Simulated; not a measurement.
# Te4Nb4Zr4, PBE: a self-consistent calculation at fixed positions

Program: an electronic-structure code (development build), plane waves with its own PAW datasets. The cell is a known structure type with other elements put in, at an estimated volume. It was generated, and needn't be a real material.

## Input

Lengths are in Å, energies in eV and positions fractional. Keys for the starting density, mixing and convergence are left out.

```yaml
crystal:
  lattice:
    - [7.525519, 0.0, 0.0]
    - [0.0, 3.902153, 0.0]
    - [0.0, 0.0, 9.111144]
  atoms:
    - { symbol: Te, position: [0.2622, 0.25, 0.6426] }
    - { symbol: Te, position: [0.2378, 0.75, 0.1426] }
    - { symbol: Te, position: [0.7622, 0.25, 0.8574] }
    - { symbol: Te, position: [0.7378, 0.75, 0.3574] }
    - { symbol: Nb, position: [0.13994, 0.25, 0.93965] }
    - { symbol: Nb, position: [0.36006, 0.75, 0.43965] }
    - { symbol: Nb, position: [0.63994, 0.25, 0.56035] }
    - { symbol: Nb, position: [0.86006, 0.75, 0.06035] }
    - { symbol: Zr, position: [0.0332, 0.25, 0.33141] }
    - { symbol: Zr, position: [0.4668, 0.75, 0.83141] }
    - { symbol: Zr, position: [0.5332, 0.25, 0.16859] }
    - { symbol: Zr, position: [0.9668, 0.75, 0.66859] }
kpoints:
  mp_grid: { grid: [3, 5, 2], shift: [0.5, 0.0, 0.0] }
magnetization:
  spin_polarized: false
scf:
  occupations: { method: gaussian, width: 0.0964 }
  lower_state_search: "off"
hamiltonian:
  pseudopotentials: { kind: paw }
  xc: pbe
basis:
  ecutwfc: 420
```

## Result

- Free energy: -62868.3444 eV per cell, -5239.0287 eV per atom (its zero depends on the PAW datasets)
- Energy extrapolated to zero smearing: -62868.3044 eV per cell
- Valence electrons: 164
- k-points at the start of the run: 12
- Spin: not polarised

Electrons near each atom are the smooth valence density's integral over a sphere (radii in Å: Te 1.40, Nb 1.40, Zr 1.40). The spheres may overlap, only waves up to 11 Å⁻¹ are summed, and the values aren't ionic charges.

| Atom | Electrons |
|---|---|
| Te 1 | 14.35 |
| Te 2 | 14.35 |
| Te 3 | 14.35 |
| Te 4 | 14.35 |
| Nb 5 | 11.30 |
| Nb 6 | 11.30 |
| Nb 7 | 11.30 |
| Nb 8 | 11.30 |
| Zr 9 | 9.95 |
| Zr 10 | 9.95 |
| Zr 11 | 9.95 |
| Zr 12 | 9.95 |

Long-wave Fourier components of the smooth valence density, as its integral over the cell times exp(-iG·r), in electrons:

| h k l | d, Å | Re | Im |
|---|---|---|---|
| 1 0 1 | 5.802 | 9.51 | 0.00 |
| 1 0 -1 | 5.802 | 9.51 | 0.00 |
| 0 0 2 | 4.556 | -0.60 | 0.00 |
| 1 0 2 | 3.897 | -20.2 | 0.00 |
| 1 0 -2 | 3.897 | 20.2 | 0.00 |
| 2 0 0 | 3.763 | -22.9 | 0.00 |
| 0 1 1 | 3.587 | 20.7 | 0.00 |
| 0 1 -1 | 3.587 | -20.7 | 0.00 |
| 2 0 1 | 3.478 | -3.28 | 0.00 |
| 2 0 -1 | 3.478 | 3.28 | 0.00 |
| 1 1 1 | 3.238 | 6.32 | 0.00 |
| 1 1 -1 | 3.238 | 6.32 | 0.00 |
| 1 -1 1 | 3.238 | -6.32 | 0.00 |
| 1 -1 -1 | 3.238 | -6.32 | 0.00 |

This state isn't known to be the ground state.
